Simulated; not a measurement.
# Mn2Cr4S8Au, PBE: a self-consistent calculation at fixed positions

Program: an electronic-structure code (development build), plane waves with its own PAW datasets. The cell is a crystal's, with a point defect. It was generated, and needn't be a real material.

## Input

Lengths are in Å, energies in eV and positions fractional. Keys for the starting density, mixing and convergence are left out.

```yaml
crystal:
  lattice:
    - [-0.043396, 5.376191, 5.222916]
    - [5.336457, -0.156037, 5.335558]
    - [4.945552, 5.097927, 0.234868]
  atoms:
    - { symbol: Mn, position: [0.999824, 0.005056, 0.004567] }
    - { symbol: Mn, position: [0.250449, 0.270836, 0.226248] }
    - { symbol: Cr, position: [0.61176, 0.607271, 0.662226] }
    - { symbol: Cr, position: [0.141312, 0.610873, 0.62253] }
    - { symbol: Cr, position: [0.612702, 0.632712, 0.115784] }
    - { symbol: Cr, position: [0.618769, 0.097074, 0.655965] }
    - { symbol: S, position: [0.401909, 0.400221, 0.362643] }
    - { symbol: S, position: [0.423272, 0.861809, 0.853812] }
    - { symbol: S, position: [0.398934, 0.389432, 0.833043] }
    - { symbol: S, position: [0.84624, 0.399943, 0.892986] }
    - { symbol: S, position: [0.855668, 0.382274, 0.373492] }
    - { symbol: S, position: [0.881416, 0.857308, 0.852765] }
    - { symbol: S, position: [0.385462, 0.847409, 0.390578] }
    - { symbol: S, position: [0.855463, 0.865155, 0.398484] }
    - { symbol: Au, position: [0.563832, 0.040174, 0.397795] }
kpoints:
  mp_grid: { grid: [3, 3, 3], shift: [0.0, 0.0, 0.5] }
magnetization:
  spin_polarized: false
scf:
  occupations: { method: fermi_dirac }
  lower_state_search: "off"
hamiltonian:
  pseudopotentials: { kind: paw }
  xc: pbe
basis:
  ecutwfc: 420
```

## Result

- Free energy: -41670.2220 eV per cell, -2778.0148 eV per atom (its zero depends on the PAW datasets)
- Energy extrapolated to zero smearing: -41669.7007 eV per cell
- Valence electrons: 153
- k-points at the start of the run: 14
- Spin: not polarised

Electrons near each atom are the smooth valence density's integral over a sphere (radii in Å: Mn 1.40, Cr 1.40, S 1.32, Au 1.40). The spheres may overlap, only waves up to 11 Å⁻¹ are summed, and the values aren't ionic charges.

| Atom | Electrons |
|---|---|
| Mn 1 | 14.25 |
| Mn 2 | 14.36 |
| Cr 3 | 13.35 |
| Cr 4 | 13.09 |
| Cr 5 | 13.36 |
| Cr 6 | 13.51 |
| S 7 | 5.51 |
| S 8 | 5.53 |
| S 9 | 5.47 |
| S 10 | 5.31 |
| S 11 | 5.22 |
| S 12 | 5.28 |
| S 13 | 5.36 |
| S 14 | 6.16 |
| Au 15 | 18.69 |

Long-wave Fourier components of the smooth valence density, as its integral over the cell times exp(-iG·r), in electrons:

| h k l | d, Å | Re | Im |
|---|---|---|---|
| 0 1 0 | 6.269 | 7.34 | 2.97 |
| 1 0 0 | 6.082 | -25.6 | 11.9 |
| 1 1 1 | 6.028 | 11.0 | -8.71 |
| 0 0 1 | 5.668 | -12.7 | -0.55 |
| 1 0 1 | 5.300 | 12.0 | 1.64 |
| 1 1 0 | 5.152 | -10.8 | 10.6 |
| 0 1 1 | 5.140 | -16.8 | -6.86 |
| 1 -1 0 | 3.855 | 10.3 | 8.40 |
| 1 2 1 | 3.771 | 37.1 | -6.77 |
| 2 1 1 | 3.746 | 11.1 | 9.71 |
| 0 1 -1 | 3.644 | 14.5 | 7.39 |
| 1 1 2 | 3.544 | 12.5 | -8.86 |
| 1 0 -1 | 3.520 | 28.6 | -4.94 |
| 2 0 1 | 3.259 | 15.2 | 22.3 |

This state isn't known to be the ground state.
